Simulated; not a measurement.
# Ca3F3O3Mo, PBE: a self-consistent calculation at fixed positions

Program: an electronic-structure code (development build), plane waves with its own PAW datasets. The cell is a known structure type with other elements put in, at an estimated volume. It was generated, and needn't be a real material.

## Input

Lengths are in Å, energies in eV and positions fractional. Keys for the starting density, mixing and convergence are left out.

```yaml
crystal:
  lattice:
    - [0.0, -3.287557, 4.729568]
    - [2.777863, -1.75827, -4.729568]
    - [5.971648, 0.0, 0.0]
  atoms:
    - { symbol: Ca, position: [0.2275, 0.455, 0.3175] }
    - { symbol: F, position: [0.8246, 0.9566, 0.6908] }
    - { symbol: F, position: [0.3526, 0.1772, 0.6908] }
    - { symbol: F, position: [0.132, 0.4846, 0.6908] }
    - { symbol: O, position: [0.2542, 0.1548, 0.1533] }
    - { symbol: O, position: [0.6919, 0.9461, 0.1533] }
    - { symbol: O, position: [0.9006, 0.5925, 0.1533] }
    - { symbol: Mo, position: [0.0, 0.0, 0.0] }
    - { symbol: Ca, position: [0.7349, 0.4698, 0.7953] }
    - { symbol: Ca, position: [0.51, 0.02, 0.47] }
kpoints:
  mp_grid: { grid: [4, 4, 4], shift: [0.0, 0.0, 0.0] }
magnetization:
  spin_polarized: false
scf:
  occupations: { method: cold, width: 0.0165 }
  lower_state_search: "off"
hamiltonian:
  pseudopotentials: { kind: paw }
  xc: pbe
basis:
  ecutwfc: 420
```

## Result

- Free energy: -14543.3280 eV per cell, -1454.3328 eV per atom (its zero depends on the PAW datasets)
- Energy extrapolated to zero smearing: -14543.3283 eV per cell
- Valence electrons: 83
- k-points at the start of the run: 14
- Spin: not polarised

Electrons near each atom are the smooth valence density's integral over a sphere (radii in Å: Ca 1.40, F 0.96, O 0.95, Mo 1.40). The spheres may overlap, only waves up to 11 Å⁻¹ are summed, and the values aren't ionic charges.

| Atom | Electrons |
|---|---|
| Ca 1 | 8.53 |
| F 2 | 6.75 |
| F 3 | 6.75 |
| F 4 | 6.75 |
| O 5 | 5.76 |
| O 6 | 5.76 |
| O 7 | 5.76 |
| Mo 8 | 14.00 |
| Ca 9 | 8.49 |
| Ca 10 | 8.58 |

Long-wave Fourier components of the smooth valence density, as its integral over the cell times exp(-iG·r), in electrons:

| h k l | d, Å | Re | Im |
|---|---|---|---|
| 0 0 1 | 4.960 | 4.79 | 3.21 |
| 0 1 1 | 4.730 | 9.15 | 0.75 |
| 1 0 0 | 4.730 | 9.15 | -0.75 |
| 1 -1 0 | 4.730 | 9.15 | 0.75 |
| 1 0 1 | 4.143 | 9.31 | 8.37 |
| 1 -1 -1 | 4.143 | 9.31 | -8.37 |
| 0 1 0 | 4.143 | 9.31 | -8.37 |
| 0 1 2 | 2.982 | 17.8 | -5.27 |
| 1 0 -1 | 2.982 | 17.8 | 5.27 |
| 1 -1 1 | 2.982 | 17.8 | -5.27 |
| 2 -1 0 | 2.880 | 12.0 | 1.73 |
| 1 1 1 | 2.880 | 12.0 | -1.73 |
| 1 -2 -1 | 2.880 | 12.0 | -1.73 |
| 0 1 -1 | 2.556 | -0.09 | 3.88 |

This state isn't known to be the ground state.
